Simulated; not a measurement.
# Sr2H2Br2, a composed functional: a self-consistent calculation at fixed positions

Program: an electronic-structure code (development build), plane waves with its own PAW datasets. The cell matches entry 9009182 of the Crystallography Open Database, at 1.038 times its volume per atom.

## Input

Lengths are in Å, energies in eV and positions fractional. Keys for the starting density, mixing and convergence are left out.

```yaml
crystal:
  lattice:
    - [4.307677, 0.0, 0.0]
    - [0.0, 4.307677, 0.0]
    - [0.0, 0.0, 7.381985]
  atoms:
    - { symbol: Sr, position: [0.0, 0.5, 0.155] }
    - { symbol: Sr, position: [0.5, 0.0, 0.845] }
    - { symbol: H, position: [0.0, 0.0, 0.0] }
    - { symbol: H, position: [0.5, 0.5, 0.0] }
    - { symbol: Br, position: [0.0, 0.5, 0.68] }
    - { symbol: Br, position: [0.5, 0.0, 0.32] }
kpoints:
  mp_grid: { grid: [4, 4, 3], shift: [0.5, 0.5, 0.0] }
magnetization:
  spin_polarized: false
scf:
  occupations: { method: fermi_dirac, width: 0.0396 }
  lower_state_search: "off"
hamiltonian:
  pseudopotentials: { kind: paw }
  xc:
    exchange: { pbe: { weight: 1.0, kappa: 0.744, mu: 0.2103 } }
    correlation: pbesol
basis:
  ecutwfc: 420
```

## Result

- Free energy: -12698.1672 eV per cell, -2116.3612 eV per atom (its zero depends on the PAW datasets)
- Energy extrapolated to zero smearing: -12698.1672 eV per cell
- Valence electrons: 36
- k-points at the start of the run: 6
- Spin: not polarised

Electrons near each atom are the smooth valence density's integral over a sphere (radii in Å: Sr 1.40, H 0.66, Br 1.40). The spheres may overlap, only waves up to 11 Å⁻¹ are summed, and the values aren't ionic charges.

| Atom | Electrons |
|---|---|
| Sr 1 | 8.01 |
| Sr 2 | 8.01 |
| H 3 | 0.68 |
| H 4 | 0.68 |
| Br 5 | 6.10 |
| Br 6 | 6.10 |

Long-wave Fourier components of the smooth valence density, as its integral over the cell times exp(-iG·r), in electrons:

| h k l | d, Å | Re | Im |
|---|---|---|---|
| 0 0 1 | 7.382 | 6.32 | 0.00 |
| 0 1 1 | 3.720 | 0.00 | 2.22 |
| 0 1 -1 | 3.720 | 0.00 | -2.22 |
| 1 0 1 | 3.720 | 0.00 | -2.22 |
| 1 0 -1 | 3.720 | 0.00 | 2.22 |
| 0 0 2 | 3.691 | -7.34 | 0.00 |
| 1 1 0 | 3.046 | -13.6 | 0.00 |
| 1 -1 0 | 3.046 | -13.6 | 0.00 |
| 1 1 1 | 2.816 | -1.12 | 0.00 |
| 1 1 -1 | 2.816 | -1.12 | 0.00 |
| 1 -1 1 | 2.816 | -1.12 | 0.00 |
| 1 -1 -1 | 2.816 | -1.12 | 0.00 |
| 0 1 2 | 2.803 | 0.00 | 11.8 |
| 0 1 -2 | 2.803 | 0.00 | -11.8 |

This state isn't known to be the ground state.
